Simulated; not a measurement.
# Se16Hg4Sn4Ag8, a composed functional: a self-consistent calculation at fixed positions

Program: an electronic-structure code (development build), plane waves with its own PAW datasets. The cell is a slab in vacuum. It was generated, and needn't be a real material.

## Input

Lengths are in Å, energies in eV and positions fractional. Keys for the starting density, mixing and convergence are left out.

```yaml
crystal:
  lattice:
    - [7.554964, 0.0, 0.0]
    - [0.436954, -8.602198, 0.0]
    - [0.0, 0.0, 23.193057]
  atoms:
    - { symbol: Se, position: [0.647501, 0.034554, 0.242443] }
    - { symbol: Se, position: [0.673503, 0.981892, 0.566065] }
    - { symbol: Se, position: [0.377398, 0.482204, 0.102983] }
    - { symbol: Se, position: [0.452225, 0.51587, 0.400882] }
    - { symbol: Hg, position: [0.65523, 0.964314, 0.059023] }
    - { symbol: Hg, position: [0.719542, 0.003361, 0.38623] }
    - { symbol: Hg, position: [0.36404, 0.533826, 0.21936] }
    - { symbol: Hg, position: [0.411258, 0.482829, 0.536493] }
    - { symbol: Se, position: [0.220432, 0.229629, 0.25137] }
    - { symbol: Se, position: [0.239905, 0.261688, 0.548474] }
    - { symbol: Se, position: [0.843588, 0.220411, 0.088994] }
    - { symbol: Se, position: [0.841077, 0.261899, 0.399263] }
    - { symbol: Se, position: [0.186999, 0.765985, 0.251196] }
    - { symbol: Se, position: [0.25285, 0.742422, 0.558419] }
    - { symbol: Se, position: [0.839017, 0.711992, 0.097914] }
    - { symbol: Se, position: [0.833048, 0.739238, 0.381693] }
    - { symbol: Sn, position: [0.399778, 0.987286, 0.222504] }
    - { symbol: Sn, position: [0.369229, 0.042155, 0.538725] }
    - { symbol: Sn, position: [0.66202, 0.481131, 0.077387] }
    - { symbol: Sn, position: [0.721938, 0.465913, 0.378946] }
    - { symbol: Ag, position: [0.194952, 0.262285, 0.068181] }
    - { symbol: Ag, position: [0.164339, 0.246764, 0.360476] }
    - { symbol: Ag, position: [0.859253, 0.253552, 0.220239] }
    - { symbol: Ag, position: [0.915247, 0.271266, 0.513975] }
    - { symbol: Ag, position: [0.185809, 0.742313, 0.049936] }
    - { symbol: Ag, position: [0.191966, 0.741471, 0.361588] }
    - { symbol: Ag, position: [0.839287, 0.767485, 0.220167] }
    - { symbol: Ag, position: [0.902195, 0.697274, 0.525411] }
    - { symbol: Se, position: [0.27677, 0.008969, 0.105737] }
    - { symbol: Se, position: [0.382565, 0.994804, 0.425432] }
    - { symbol: Se, position: [0.707228, 0.466047, 0.261016] }
    - { symbol: Se, position: [0.750979, 0.502471, 0.564902] }
kpoints:
  mp_grid: { grid: [3, 2, 1], shift: [0.0, 0.0, 0.0] }
magnetization:
  spin_polarized: false
scf:
  occupations: { method: fermi_dirac, width: 0.0175 }
  lower_state_search: "off"
hamiltonian:
  pseudopotentials: { kind: paw }
  xc: { exchange: { pbe: 0.23, rpw86: 0.77 }, correlation: pbe }
basis:
  ecutwfc: 420
```

## Result

- Free energy: -228666.8712 eV per cell, -7145.8397 eV per atom (its zero depends on the PAW datasets)
- Energy extrapolated to zero smearing: -228666.8619 eV per cell
- Valence electrons: 544
- k-points at the start of the run: 4
- Spin: not polarised

Electrons near each atom are the smooth valence density's integral over a sphere (radii in Å: Se 1.40, Hg 1.40, Sn 1.40, Ag 1.40). The spheres may overlap, only waves up to 11 Å⁻¹ are summed, and the values aren't ionic charges.

| Atom | Electrons |
|---|---|
| Se 1 | 15.66 |
| Se 2 | 14.90 |
| Se 3 | 15.26 |
| Se 4 | 15.33 |
| Hg 5 | 18.47 |
| Hg 6 | 18.66 |
| Hg 7 | 18.56 |
| Hg 8 | 18.67 |
| Se 9 | 15.03 |
| Se 10 | 15.58 |
| Se 11 | 14.90 |
| Se 12 | 15.80 |
| Se 13 | 15.07 |
| Se 14 | 14.90 |
| Se 15 | 14.96 |
| Se 16 | 15.13 |
| Sn 17 | 12.81 |
| Sn 18 | 12.65 |
| Sn 19 | 12.46 |
| Sn 20 | 13.20 |
| Ag 21 | 18.08 |
| Ag 22 | 17.94 |
| Ag 23 | 18.11 |
| Ag 24 | 17.98 |
| Ag 25 | 17.83 |
| Ag 26 | 17.91 |
| Ag 27 | 17.89 |
| Ag 28 | 18.03 |
| Se 29 | 14.96 |
| Se 30 | 14.90 |
| Se 31 | 15.09 |
| Se 32 | 15.09 |

Long-wave Fourier components of the smooth valence density, as its integral over the cell times exp(-iG·r), in electrons:

| h k l | d, Å | Re | Im |
|---|---|---|---|
| 0 0 1 | 23.193 | -100 | -250 |
| 0 0 2 | 11.597 | 68.9 | -71.2 |
| 0 1 0 | 8.602 | -10.8 | -6.86 |
| 0 1 1 | 8.065 | 10.4 | 5.77 |
| 0 1 -1 | 8.065 | 20.7 | 9.52 |
| 0 0 3 | 7.731 | -43.0 | -13.0 |
| 1 0 0 | 7.545 | -7.82 | 6.67 |
| 1 0 1 | 7.175 | 10.4 | -14.1 |
| 1 0 -1 | 7.175 | -4.90 | -10.5 |
| 0 1 2 | 6.909 | -3.21 | 2.20 |
| 0 1 -2 | 6.909 | -6.76 | -9.27 |
| 1 0 2 | 6.324 | -15.6 | 7.85 |
| 1 0 -2 | 6.324 | 12.9 | -16.6 |
| 1 1 0 | 5.821 | -2.47 | -4.31 |

This state isn't known to be the ground state.
